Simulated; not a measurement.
# PtCoF6, PBE +U: a self-consistent calculation at fixed positions

Program: an electronic-structure code (development build), plane waves with its own PAW datasets. The cell is strained, with displaced atoms. It was generated, and needn't be a real material.

## Input

Lengths are in Å, energies in eV and positions fractional. Keys for the starting density, mixing and convergence are left out.

```yaml
crystal:
  lattice:
    - [5.161623, -0.012836, -0.034181]
    - [-2.591928, 4.428681, 0.050934]
    - [-0.024058, -2.912193, 4.421155]
  atoms:
    - { symbol: Pt, position: [0.971292, 0.954556, 0.999072] }
    - { symbol: Co, position: [0.493632, 0.995211, 0.446089] }
    - { symbol: F, position: [0.241682, 0.870075, 0.755653] }
    - { symbol: F, position: [0.856529, 0.114057, 0.787631] }
    - { symbol: F, position: [0.645312, 0.521624, 0.755947] }
    - { symbol: F, position: [0.729919, 0.063228, 0.203142] }
    - { symbol: F, position: [0.110212, 0.866828, 0.244057] }
    - { symbol: F, position: [0.356877, 0.455132, 0.218238] }
kpoints:
  mp_grid: { grid: [4, 5, 4], shift: [0.5, 0.5, 0.0] }
magnetization:
  spin_polarized: true
scf:
  occupations: { method: fermi_dirac }
hamiltonian:
  pseudopotentials: { kind: paw }
  xc: pbe
  hubbard:
    projectors: all-electron-ortho-atomic
    sites: [{ species: Co, l: d, u: 2.0, j: 0.93 }]
basis:
  ecutwfc: 420
```

## Result

- Free energy: -22492.3297 eV per cell, -2811.5412 eV per atom (its zero depends on the PAW datasets)
- Energy extrapolated to zero smearing: -22492.3297 eV per cell
- Valence electrons: 77
- k-points at the start of the run: 40
- Spin: collinear
- Total spin moment of the cell: about 3.0 μB

Electrons near each atom are the smooth valence density's integral over a sphere (radii in Å: Pt 1.40, Co 1.39, F 0.96). The spheres may overlap, only waves up to 11 Å⁻¹ are summed, and the values aren't ionic charges. The spin moments are the program's own, from other spheres that don't overlap.

| Atom | Electrons | Spin moment, μB |
|---|---|---|
| Pt 1 | 18.65 | 0.04 |
| Co 2 | 16.62 | 2.41 |
| F 3 | 6.70 | 0.02 |
| F 4 | 6.75 | 0.02 |
| F 5 | 6.93 | 0.03 |
| F 6 | 6.90 | 0.05 |
| F 7 | 6.87 | 0.04 |
| F 8 | 6.72 | 0.04 |

Eigenvalues of the Hubbard occupation matrices (spin up; spin down):

- Co 2 3d: 0.98 0.98 1.00 1.00 1.00; 0.07 0.10 0.12 0.98 0.99

Long-wave Fourier components of the smooth valence density, as the integral over the cell of the density times exp(-iG·r), in electrons:

| h k l | d, Å | Re | Im |
|---|---|---|---|
| 0 0 1 | 4.443 | 5.44 | -4.39 |
| 1 -1 0 | 4.261 | 1.27 | -1.38 |
| 1 0 0 | 4.215 | -0.44 | 2.65 |
| 0 1 -1 | 4.177 | 1.80 | 7.27 |
| 0 1 0 | 3.712 | 31.7 | 5.57 |
| 1 0 -1 | 3.706 | 31.0 | -0.20 |
| 1 -1 1 | 3.677 | 29.9 | 4.05 |
| 1 -1 -1 | 2.697 | 16.3 | -0.28 |
| 1 0 1 | 2.662 | 14.9 | 7.55 |
| 0 1 -2 | 2.641 | 13.7 | -7.39 |
| 2 -1 0 | 2.581 | 6.13 | 0.39 |
| 1 -2 1 | 2.565 | 7.23 | 1.19 |
| 1 1 -1 | 2.554 | 5.06 | 0.29 |
| 0 1 1 | 2.299 | -1.74 | -3.68 |

This state isn't known to be the ground state.
